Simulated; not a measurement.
# Eu, PBE0: a self-consistent calculation at fixed positions

Program: an electronic-structure code (development build), plane waves with its own PAW datasets. The system is an isolated atom, molecule or cluster in a periodic box.

## Input

Lengths are in Å, energies in eV and positions fractional. Keys for the starting density, mixing and convergence are left out.

```yaml
crystal:
  lattice:
    - [9.179091, 0.0, 0.0]
    - [0.0, 8.954939, 0.0]
    - [0.0, 0.0, 9.03472]
  atoms:
    - { symbol: Eu, position: [0.5, 0.5, 0.5], spin: 7.0 }
kpoints:
  mp_grid: { grid: [1, 1, 1], shift: [0, 0, 0] }
magnetization:
  spin_polarized: true
scf:
  occupations: { method: fermi_dirac, width: 0.0939 }
hamiltonian:
  pseudopotentials: { kind: paw }
  xc: pbe0
basis:
  ecutwfc: 420
```

## Result

- Free energy: -8765.6405 eV per cell, -8765.6405 eV per atom (its zero depends on the PAW datasets)
- Energy extrapolated to zero smearing: -8765.6405 eV per cell
- Valence electrons: 17
- k-points at the start of the run: 1
- Spin: collinear
- Total spin moment of the cell: about 7.0 μB

Electrons near each atom are the smooth valence density's integral over a sphere (radii in Å: Eu 1.40). The spheres may overlap, only waves up to 11 Å⁻¹ are summed, and the values aren't ionic charges. The spin moments are the program's own, from other spheres that don't overlap.

| Atom | Electrons | Spin moment, μB |
|---|---|---|
| Eu 1 | 14.68 | 7.01 |

Long-wave Fourier components of the smooth valence density, as its integral over the cell times exp(-iG·r), in electrons:

| h k l | d, Å | Re | Im |
|---|---|---|---|
| 1 0 0 | 9.179 | -15.5 | 0.00 |
| 0 0 1 | 9.035 | -15.5 | 0.00 |
| 0 1 0 | 8.955 | -15.5 | 0.00 |
| 1 0 1 | 6.439 | 14.4 | 0.00 |
| 1 0 -1 | 6.439 | 14.4 | 0.00 |
| 1 1 0 | 6.410 | 14.3 | 0.00 |
| 1 -1 0 | 6.410 | 14.3 | 0.00 |
| 0 1 1 | 6.360 | 14.3 | 0.00 |
| 0 1 -1 | 6.360 | 14.3 | 0.00 |
| 1 1 1 | 5.228 | -13.4 | 0.00 |
| 1 1 -1 | 5.228 | -13.4 | 0.00 |
| 1 -1 1 | 5.228 | -13.4 | 0.00 |
| 1 -1 -1 | 5.228 | -13.4 | 0.00 |
| 2 0 0 | 4.590 | 12.7 | 0.00 |

A later search on this cell and these settings reached a state 56 meV per atom lower, so the state above isn't the ground state.
